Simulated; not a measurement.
# Os2Cr6, PBE: a self-consistent calculation at fixed positions

Program: an electronic-structure code (development build), plane waves with its own PAW datasets. The cell is strained, with displaced atoms. It was generated, and needn't be a real material.

## Input

Lengths are in Å, energies in eV and positions fractional. Keys for the starting density, mixing and convergence are left out.

```yaml
crystal:
  lattice:
    - [4.745453, -0.016787, -0.021444]
    - [-0.016787, 4.682307, -0.055144]
    - [-0.021444, -0.055144, 4.648489]
  atoms:
    - { symbol: Os, position: [0.987493, 0.971073, 0.952182] }
    - { symbol: Os, position: [0.463524, 0.48745, 0.500283] }
    - { symbol: Cr, position: [0.284134, 0.97994, 0.468206] }
    - { symbol: Cr, position: [0.455001, 0.73971, 0.999726] }
    - { symbol: Cr, position: [0.78243, 0.984561, 0.517113] }
    - { symbol: Cr, position: [0.493821, 0.234474, 0.01906] }
    - { symbol: Cr, position: [0.994368, 0.546077, 0.728446] }
    - { symbol: Cr, position: [0.967201, 0.522741, 0.250562] }
kpoints:
  mp_grid: { grid: [4, 4, 4], shift: [0.5, 0.5, 0.5] }
magnetization:
  spin_polarized: false
scf:
  occupations: { method: fermi_dirac }
  lower_state_search: "off"
hamiltonian:
  pseudopotentials: { kind: paw }
  xc: pbe
basis:
  ecutwfc: 420
```

## Result

- Free energy: -43033.7592 eV per cell, -5379.2199 eV per atom (its zero depends on the PAW datasets)
- Energy extrapolated to zero smearing: -43033.6115 eV per cell
- Valence electrons: 116
- k-points at the start of the run: 32
- Spin: not polarised

Electrons near each atom are the smooth valence density's integral over a sphere (radii in Å: Os 1.40, Cr 1.40). The spheres may overlap, only waves up to 11 Å⁻¹ are summed, and the values aren't ionic charges.

| Atom | Electrons |
|---|---|
| Os 1 | 15.33 |
| Os 2 | 15.15 |
| Cr 3 | 13.96 |
| Cr 4 | 13.95 |
| Cr 5 | 14.03 |
| Cr 6 | 13.79 |
| Cr 7 | 14.24 |
| Cr 8 | 13.85 |

Long-wave Fourier components of the smooth valence density, as its integral over the cell times exp(-iG·r), in electrons:

| h k l | d, Å | Re | Im |
|---|---|---|---|
| 1 0 0 | 4.745 | 0.38 | -2.77 |
| 0 1 0 | 4.681 | 0.68 | 8.96 |
| 0 0 1 | 4.647 | -1.98 | 1.17 |
| 1 -1 0 | 3.345 | -2.21 | -6.33 |
| 0 1 -1 | 3.338 | 4.41 | -2.27 |
| 1 0 -1 | 3.336 | -0.05 | -5.32 |
| 1 1 0 | 3.320 | 1.68 | 8.05 |
| 1 0 1 | 3.305 | -3.26 | 4.51 |
| 0 1 1 | 3.260 | -1.75 | 2.27 |
| 1 1 -1 | 2.732 | 7.64 | -3.61 |
| 1 -1 1 | 2.728 | -4.87 | 1.35 |
| 1 -1 -1 | 2.701 | 2.29 | -5.33 |
| 1 1 1 | 2.672 | -2.38 | 2.56 |
| 2 0 0 | 2.373 | 27.9 | 18.9 |

This state isn't known to be the ground state.
